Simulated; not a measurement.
# Si2Gd2, r2SCAN: a self-consistent calculation at fixed positions

Program: an electronic-structure code (development build), plane waves with its own PAW datasets. The system is an isolated atom, molecule or cluster in a periodic box.

## Input

Lengths are in Å, energies in eV and positions fractional. Keys for the starting density, mixing and convergence are left out.

```yaml
crystal:
  lattice:
    - [15.04342, 0.0, 0.0]
    - [0.0, 12.666712, 0.0]
    - [0.0, 0.0, 13.266118]
  atoms:
    - { symbol: Si, position: [0.4887609, 0.58158655, 0.421551908] }
    - { symbol: Gd, position: [0.35230836, 0.429408563, 0.399508166] }
    - { symbol: Gd, position: [0.535408572, 0.466117261, 0.600491834] }
    - { symbol: Si, position: [0.64769164, 0.41841345, 0.430887669] }
kpoints:
  mp_grid: { grid: [1, 1, 1], shift: [0.0, 0.0, 0.0] }
magnetization:
  spin_polarized: false
scf:
  occupations: { method: gaussian, width: 0.0623 }
hamiltonian:
  pseudopotentials: { kind: paw }
  xc: r2scan
basis:
  ecutwfc: 500
```

## Result

- Free energy: -19946.6136 eV per cell, -4986.6534 eV per atom (its zero depends on the PAW datasets)
- Energy extrapolated to zero smearing: -19946.5934 eV per cell
- Valence electrons: 44
- k-points at the start of the run: 1
- Spin: not polarised

Electrons near each atom are the smooth valence density's integral over a sphere (radii in Å: Si 1.40, Gd 1.40). The spheres may overlap, only waves up to 11 Å⁻¹ are summed, and the values aren't ionic charges.

| Atom | Electrons |
|---|---|
| Si 1 | 2.91 |
| Gd 2 | 15.83 |
| Gd 3 | 15.86 |
| Si 4 | 2.73 |

Long-wave Fourier components of the smooth valence density, as its integral over the cell times exp(-iG·r), in electrons:

| h k l | d, Å | Re | Im |
|---|---|---|---|
| 1 0 0 | 15.043 | -33.7 | -7.00 |
| 0 0 1 | 13.266 | -34.9 | -3.65 |
| 0 1 0 | 12.667 | -39.0 | -10.8 |
| 1 0 1 | 9.950 | 18.0 | 4.47 |
| 1 0 -1 | 9.950 | 35.4 | 6.13 |
| 1 1 0 | 9.689 | 27.0 | 12.9 |
| 1 -1 0 | 9.689 | 33.3 | -0.83 |
| 0 1 1 | 9.161 | 28.9 | 10.8 |
| 0 1 -1 | 9.161 | 32.8 | 6.32 |
| 1 1 1 | 7.824 | -13.6 | -5.41 |
| 1 1 -1 | 7.824 | -29.4 | -14.6 |
| 1 -1 1 | 7.824 | -18.5 | -0.57 |
| 1 -1 -1 | 7.824 | -34.1 | 2.24 |
| 2 0 0 | 7.522 | 12.5 | 5.84 |

This state isn't known to be the ground state.
